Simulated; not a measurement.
# Ba2CaOsO6, PBE: a self-consistent calculation at fixed positions

Program: an electronic-structure code (development build), plane waves with its own PAW datasets. The cell is strained, with displaced atoms. It was generated, and needn't be a real material.

## Input

Lengths are in Å, energies in eV and positions fractional. Keys for the starting density, mixing and convergence are left out.

```yaml
crystal:
  lattice:
    - [0.001367, 4.194611, 4.193398]
    - [4.198406, -0.002345, 4.19711]
    - [4.193327, 4.193245, 0.002734]
  atoms:
    - { symbol: Ba, position: [0.215682, 0.293598, 0.263907] }
    - { symbol: Ba, position: [0.719094, 0.772889, 0.754822] }
    - { symbol: Ca, position: [0.528814, 0.495338, 0.456627] }
    - { symbol: Os, position: [0.998221, 0.991306, 0.992056] }
    - { symbol: O, position: [0.758633, 0.219145, 0.25142] }
    - { symbol: O, position: [0.230644, 0.734926, 0.249998] }
    - { symbol: O, position: [0.244871, 0.766183, 0.74912] }
    - { symbol: O, position: [0.759377, 0.223737, 0.786561] }
    - { symbol: O, position: [0.229311, 0.233665, 0.788894] }
    - { symbol: O, position: [0.789348, 0.742834, 0.255078] }
kpoints:
  mp_grid: { grid: [4, 4, 4], shift: [0.0, 0.5, 0.0] }
magnetization:
  spin_polarized: false
scf:
  occupations: { method: fermi_dirac }
  lower_state_search: "off"
hamiltonian:
  pseudopotentials: { kind: paw }
  xc: pbe
basis:
  ecutwfc: 420
```

## Result

- Free energy: -28512.1311 eV per cell, -2851.2131 eV per atom (its zero depends on the PAW datasets)
- Energy extrapolated to zero smearing: -28512.0092 eV per cell
- Valence electrons: 82
- k-points at the start of the run: 32
- Spin: not polarised

Electrons near each atom are the smooth valence density's integral over a sphere (radii in Å: Ba 1.40, Ca 1.40, Os 1.40, O 0.95). The spheres may overlap, only waves up to 11 Å⁻¹ are summed, and the values aren't ionic charges.

| Atom | Electrons |
|---|---|
| Ba 1 | 7.40 |
| Ba 2 | 7.37 |
| Ca 3 | 9.03 |
| Os 4 | 15.44 |
| O 5 | 5.68 |
| O 6 | 5.67 |
| O 7 | 5.64 |
| O 8 | 5.70 |
| O 9 | 5.63 |
| O 10 | 5.72 |

Long-wave Fourier components of the smooth valence density, as its integral over the cell times exp(-iG·r), in electrons:

| h k l | d, Å | Re | Im |
|---|---|---|---|
| 0 1 0 | 4.848 | 6.10 | 0.77 |
| 1 1 1 | 4.844 | 9.76 | 0.30 |
| 1 0 0 | 4.842 | 8.38 | 1.37 |
| 0 0 1 | 4.840 | 6.83 | -1.83 |
| 0 1 1 | 4.195 | 18.1 | 5.26 |
| 1 0 1 | 4.195 | 18.2 | -1.60 |
| 1 1 0 | 4.194 | 18.1 | 1.62 |
| 1 2 1 | 2.968 | 11.8 | 1.85 |
| 1 -1 0 | 2.968 | 11.5 | 1.35 |
| 0 1 -1 | 2.966 | 12.4 | -5.95 |
| 2 1 1 | 2.966 | 12.8 | 2.79 |
| 1 1 2 | 2.965 | 11.6 | 0.79 |
| 1 0 -1 | 2.964 | 11.6 | -0.38 |
| 0 2 1 | 2.531 | 0.26 | -0.90 |

This state isn't known to be the ground state.
